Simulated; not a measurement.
# K2Rh4P4, PBE: a self-consistent calculation at fixed positions

Program: an electronic-structure code (development build), plane waves with its own PAW datasets. The cell is strained, with displaced atoms. It was generated, and needn't be a real material.

## Input

Lengths are in Å, energies in eV and positions fractional. Keys for the starting density, mixing and convergence are left out.

```yaml
crystal:
  lattice:
    - [-0.02105, 7.783954, -0.00101]
    - [3.894136, -0.010525, -0.012594]
    - [1.962859, 1.941571, -6.49961]
  atoms:
    - { symbol: K, position: [0.9838, 0.963629, 0.0269] }
    - { symbol: K, position: [0.495426, 0.992424, 0.011627] }
    - { symbol: Rh, position: [0.373835, 0.218454, 0.50679] }
    - { symbol: Rh, position: [0.886393, 0.271178, 0.493636] }
    - { symbol: Rh, position: [0.130481, 0.753219, 0.522285] }
    - { symbol: Rh, position: [0.650497, 0.763889, 0.484831] }
    - { symbol: P, position: [0.169023, 0.322562, 0.310735] }
    - { symbol: P, position: [0.666995, 0.350962, 0.290738] }
    - { symbol: P, position: [0.307983, 0.663761, 0.727584] }
    - { symbol: P, position: [0.854228, 0.748775, 0.696824] }
kpoints:
  mp_grid: { grid: [3, 5, 3], shift: [0.5, 0.0, 0.5] }
magnetization:
  spin_polarized: false
scf:
  occupations: { method: fermi_dirac }
  lower_state_search: "off"
hamiltonian:
  pseudopotentials: { kind: paw }
  xc: pbe
basis:
  ecutwfc: 420
```

## Result

- Free energy: -31715.7587 eV per cell, -3171.5759 eV per atom (its zero depends on the PAW datasets)
- Energy extrapolated to zero smearing: -31715.7076 eV per cell
- Valence electrons: 106
- k-points at the start of the run: 23
- Spin: not polarised

Electrons near each atom are the smooth valence density's integral over a sphere (radii in Å: K 1.40, Rh 1.40, P 1.39). The spheres may overlap, only waves up to 11 Å⁻¹ are summed, and the values aren't ionic charges.

| Atom | Electrons |
|---|---|
| K 1 | 7.88 |
| K 2 | 7.85 |
| Rh 3 | 16.58 |
| Rh 4 | 16.78 |
| Rh 5 | 16.84 |
| Rh 6 | 16.45 |
| P 7 | 5.05 |
| P 8 | 4.89 |
| P 9 | 4.83 |
| P 10 | 5.25 |

Long-wave Fourier components of the smooth valence density, as its integral over the cell times exp(-iG·r), in electrons:

| h k l | d, Å | Re | Im |
|---|---|---|---|
| 1 0 0 | 7.456 | 3.34 | 0.32 |
| 0 0 1 | 6.493 | -50.0 | -0.98 |
| 1 0 1 | 5.789 | 1.34 | 1.66 |
| 1 0 -1 | 4.320 | -6.60 | -1.36 |
| 0 1 1 | 3.737 | 1.36 | 1.60 |
| 2 0 1 | 3.728 | 8.67 | -0.07 |
| 2 0 0 | 3.728 | 3.33 | 1.89 |
| 0 1 0 | 3.723 | 9.90 | 2.34 |
| 1 -1 0 | 3.456 | -0.99 | -2.90 |
| 1 1 1 | 3.447 | 0.86 | 4.09 |
| 1 0 2 | 3.350 | -3.21 | -2.41 |
| 0 0 2 | 3.247 | 48.0 | -3.02 |
| 1 -1 -1 | 3.243 | -0.82 | 3.66 |
| 1 1 0 | 3.218 | -4.50 | 1.08 |

This state isn't known to be the ground state.
